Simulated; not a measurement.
# LuNd4S5O4, r2SCAN: a self-consistent calculation at fixed positions

Program: an electronic-structure code (development build), plane waves with its own PAW datasets. The cell is a known structure type with other elements put in, at an estimated volume. It was generated, and needn't be a real material.

## Input

Lengths are in Å, energies in eV and positions fractional. Keys for the starting density, mixing and convergence are left out.

```yaml
crystal:
  lattice:
    - [0.0, 3.912857, 0.0]
    - [3.912857, 0.0, 0.0]
    - [1.956428, 1.956428, -17.60137]
  atoms:
    - { symbol: Lu, position: [0.5, 0.5, 0.0] }
    - { symbol: Nd, position: [0.11378, 0.11378, 0.77244] }
    - { symbol: Nd, position: [0.88622, 0.88622, 0.22756] }
    - { symbol: Nd, position: [0.30807, 0.30807, 0.38386] }
    - { symbol: Nd, position: [0.69193, 0.69193, 0.61614] }
    - { symbol: S, position: [0.0, 0.0, 0.0] }
    - { symbol: S, position: [0.2229, 0.2229, 0.5542] }
    - { symbol: S, position: [0.7771, 0.7771, 0.4458] }
    - { symbol: S, position: [0.4232, 0.4232, 0.1536] }
    - { symbol: S, position: [0.5768, 0.5768, 0.8464] }
    - { symbol: O, position: [0.6515, 0.1515, 0.697] }
    - { symbol: O, position: [0.1515, 0.6515, 0.697] }
    - { symbol: O, position: [0.3485, 0.8485, 0.303] }
    - { symbol: O, position: [0.8485, 0.3485, 0.303] }
kpoints:
  mp_grid: { grid: [5, 5, 1], shift: [0.5, 0.5, 0.0] }
magnetization:
  spin_polarized: false
scf:
  occupations: { method: fermi_dirac }
hamiltonian:
  pseudopotentials: { kind: paw }
  xc: r2scan
total_charge: -1
basis:
  ecutwfc: 500
```

## Result

- Free energy: -50934.6853 eV per cell, -3638.1918 eV per atom (its zero depends on the PAW datasets)
- Energy extrapolated to zero smearing: -50933.9801 eV per cell
- Valence electrons: 136
- k-points at the start of the run: 13 (the crystal's symmetry wasn't imposed)
- Spin: not polarised

Electrons near each atom are the smooth valence density's integral over a sphere (radii in Å: Lu 1.40, Nd 1.40, S 1.32, O 0.95). The spheres may overlap, only waves up to 11 Å⁻¹ are summed, and the values aren't ionic charges.

| Atom | Electrons |
|---|---|
| Lu 1 | 22.77 |
| Nd 2 | 11.47 |
| Nd 3 | 11.47 |
| Nd 4 | 11.44 |
| Nd 5 | 11.44 |
| S 6 | 5.43 |
| S 7 | 5.35 |
| S 8 | 5.35 |
| S 9 | 5.40 |
| S 10 | 5.40 |
| O 11 | 5.69 |
| O 12 | 5.69 |
| O 13 | 5.69 |
| O 14 | 5.69 |

Long-wave Fourier components of the smooth valence density, as its integral over the cell times exp(-iG·r), in electrons:

| h k l | d, Å | Re | Im |
|---|---|---|---|
| 0 0 1 | 17.601 | 1.80 | 0.00 |
| 0 0 2 | 8.801 | -6.00 | 0.00 |
| 0 0 3 | 5.867 | 34.9 | 0.00 |
| 0 0 4 | 4.400 | 22.4 | 0.00 |
| 0 1 0 | 3.889 | -14.4 | 0.00 |
| 1 0 0 | 3.889 | -14.4 | 0.00 |
| 0 1 1 | 3.889 | -14.4 | 0.00 |
| 1 0 1 | 3.889 | -14.4 | 0.00 |
| 0 1 -1 | 3.712 | -14.3 | 0.00 |
| 1 0 -1 | 3.712 | -14.3 | 0.00 |
| 0 1 2 | 3.712 | -14.3 | 0.00 |
| 1 0 2 | 3.712 | -14.3 | 0.00 |
| 0 0 5 | 3.520 | 27.3 | 0.00 |
| 0 1 -2 | 3.420 | -33.5 | 0.00 |

This state isn't known to be the ground state.
